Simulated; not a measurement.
# SmCr, a composed functional: a self-consistent calculation at fixed positions

Program: an electronic-structure code (development build), plane waves with its own PAW datasets. The cell is a slab in vacuum. It was generated, and needn't be a real material.

## Input

Lengths are in Å, energies in eV and positions fractional. Keys for the starting density, mixing and convergence are left out.

```yaml
crystal:
  lattice:
    - [3.994063, 0.0, 0.0]
    - [2.061046, 3.460552, 0.0]
    - [0.0, 0.0, 18.49856486]
  atoms:
    - { symbol: Sm, position: [0.051969, 0.058949, 0.45949511] }
    - { symbol: Cr, position: [0.726911, 0.697868, 0.5405049] }
kpoints:
  mp_grid: { grid: [5, 5, 1], shift: [0.5, 0.0, 0.0] }
magnetization:
  spin_polarized: false
scf:
  occupations: { method: fermi_dirac, width: 0.0398 }
  lower_state_search: "off"
hamiltonian:
  pseudopotentials: { kind: paw }
  xc: { exchange: slater, correlation: lda }
efield:
  axis: 3
  dipole_correction: true
  amplitude: 0.159
basis:
  ecutwfc: 420
```

## Result

- Free energy: -11361.6685 eV per cell, -5680.8342 eV per atom (its zero depends on the PAW datasets)
- Energy extrapolated to zero smearing: -11361.5867 eV per cell
- Valence electrons: 30
- k-points at the start of the run: 13
- Spin: not polarised

Electrons near each atom are the smooth valence density's integral over a sphere (radii in Å: Sm 1.40, Cr 1.40). The spheres may overlap, only waves up to 11 Å⁻¹ are summed, and the values aren't ionic charges.

| Atom | Electrons |
|---|---|
| Sm 1 | 13.83 |
| Cr 2 | 13.04 |

Long-wave Fourier components of the smooth valence density, as its integral over the cell times exp(-iG·r), in electrons:

| h k l | d, Å | Re | Im |
|---|---|---|---|
| 0 0 1 | 18.499 | -28.6 | -0.45 |
| 0 0 2 | 9.249 | 24.6 | 0.68 |
| 0 0 3 | 6.166 | -19.0 | -0.61 |
| 0 0 4 | 4.625 | 12.7 | 0.32 |
| 0 0 5 | 3.700 | -6.56 | 0.10 |
| 1 1 0 | 3.487 | -1.57 | -11.0 |
| 0 1 0 | 3.461 | 5.84 | 6.09 |
| 1 0 0 | 3.432 | 7.74 | 6.92 |
| 1 1 1 | 3.427 | 1.10 | 6.48 |
| 1 1 -1 | 3.427 | 1.99 | 14.6 |
| 0 1 1 | 3.401 | -8.74 | -8.90 |
| 0 1 -1 | 3.401 | -2.38 | -2.83 |
| 1 0 1 | 3.374 | -10.6 | -9.29 |
| 1 0 -1 | 3.374 | -4.21 | -4.03 |

This state isn't known to be the ground state.
